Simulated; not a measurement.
# N2Rh6, r2SCAN with spin-orbit coupling: a self-consistent calculation at fixed positions

Program: an electronic-structure code (development build), plane waves with its own PAW datasets. The cell is a known structure type with other elements put in, at an estimated volume. It was generated, and needn't be a real material.

## Input

Lengths are in Å, energies in eV and positions fractional. Keys for the starting density, mixing and convergence are left out.

```yaml
crystal:
  lattice:
    - [5.607328, 0.0, 0.0]
    - [-2.803664, 4.856091, 0.0]
    - [0.0, 0.0, 5.459199]
  atoms:
    - { symbol: "N", position: [0.0, 0.0, 0.0] }
    - { symbol: "N", position: [0.0, 0.0, 0.5] }
    - { symbol: Rh, position: [0.26, 0.0, 0.25], spin: 1, spin_axis: [0.0, 0.0, 1.0] }
    - { symbol: Rh, position: [0.26, 0.26, 0.75], spin: -1, spin_axis: [0.0, 0.0, 1.0] }
    - { symbol: Rh, position: [0.0, 0.26, 0.25], spin: 1, spin_axis: [0.0, 0.0, 1.0] }
    - { symbol: Rh, position: [0.74, 0.0, 0.75], spin: -1, spin_axis: [0.0, 0.0, 1.0] }
    - { symbol: Rh, position: [0.74, 0.74, 0.25], spin: 1, spin_axis: [0.0, 0.0, 1.0] }
    - { symbol: Rh, position: [0.0, 0.74, 0.75], spin: -1, spin_axis: [0.0, 0.0, 1.0] }
kpoints:
  mp_grid: { grid: [4, 4, 4], shift: [0.0, 0.0, 0.0] }
magnetization:
  noncollinear: true
  spin_orbit: true
scf:
  occupations: { method: fermi_dirac, width: 0.0276 }
hamiltonian:
  pseudopotentials: { kind: paw_fr }
  xc: r2scan
basis:
  ecutwfc: 500
```

## Result

- Free energy: -39209.5568 eV per cell, -4901.1946 eV per atom (its zero depends on the PAW datasets)
- Energy extrapolated to zero smearing: -39209.5512 eV per cell
- Valence electrons: 112
- k-points at the start of the run: 15
- Spin: spinor wavefunctions
- Total spin moment of the cell: about (0.0, 0.0, 0.0) μB

Electrons near each atom are the smooth valence density's integral over a sphere (radii in Å: N 1.02, Rh 1.40). The spheres may overlap, only waves up to 11 Å⁻¹ are summed, and the values aren't ionic charges. The spin moments are the program's own, under a smooth weight round each atom that overlaps its neighbours', so an atom can show some of a neighbour's spin and they needn't add up to the total.

| Atom | Electrons | Spin moment (x, y, z), μB |
|---|---|---|
| N 1 | 5.19 | 0.00, 0.00, 0.00 |
| N 2 | 5.19 | 0.00, 0.00, 0.00 |
| Rh 3 | 16.37 | 0.00, 0.00, 0.38 |
| Rh 4 | 16.37 | 0.00, 0.00, -0.38 |
| Rh 5 | 16.37 | 0.00, 0.00, 0.38 |
| Rh 6 | 16.37 | 0.00, 0.00, -0.38 |
| Rh 7 | 16.37 | 0.00, 0.00, 0.38 |
| Rh 8 | 16.37 | 0.00, 0.00, -0.38 |

Long-wave Fourier components of the smooth valence density, as its integral over the cell times exp(-iG·r), in electrons:

| h k l | d, Å | Re | Im |
|---|---|---|---|
| 1 0 0 | 4.856 | 33.0 | 0.00 |
| 1 -1 0 | 4.856 | 33.0 | 0.00 |
| 0 1 0 | 4.856 | 33.0 | 0.00 |
| 2 -1 0 | 2.804 | -16.2 | 0.00 |
| 1 1 0 | 2.804 | -16.2 | 0.00 |
| 1 -2 0 | 2.804 | -16.2 | 0.00 |
| 0 0 2 | 2.730 | -53.1 | 0.00 |
| 1 1 1 | 2.494 | -37.6 | 0.00 |
| 1 1 -1 | 2.494 | 37.6 | 0.00 |
| 1 -2 1 | 2.494 | -37.6 | 0.00 |
| 1 -2 -1 | 2.494 | 37.6 | 0.00 |
| 2 -1 1 | 2.494 | 37.6 | 0.00 |
| 2 -1 -1 | 2.494 | -37.6 | 0.00 |
| 2 0 0 | 2.428 | -12.2 | 0.00 |

This state isn't known to be the ground state.
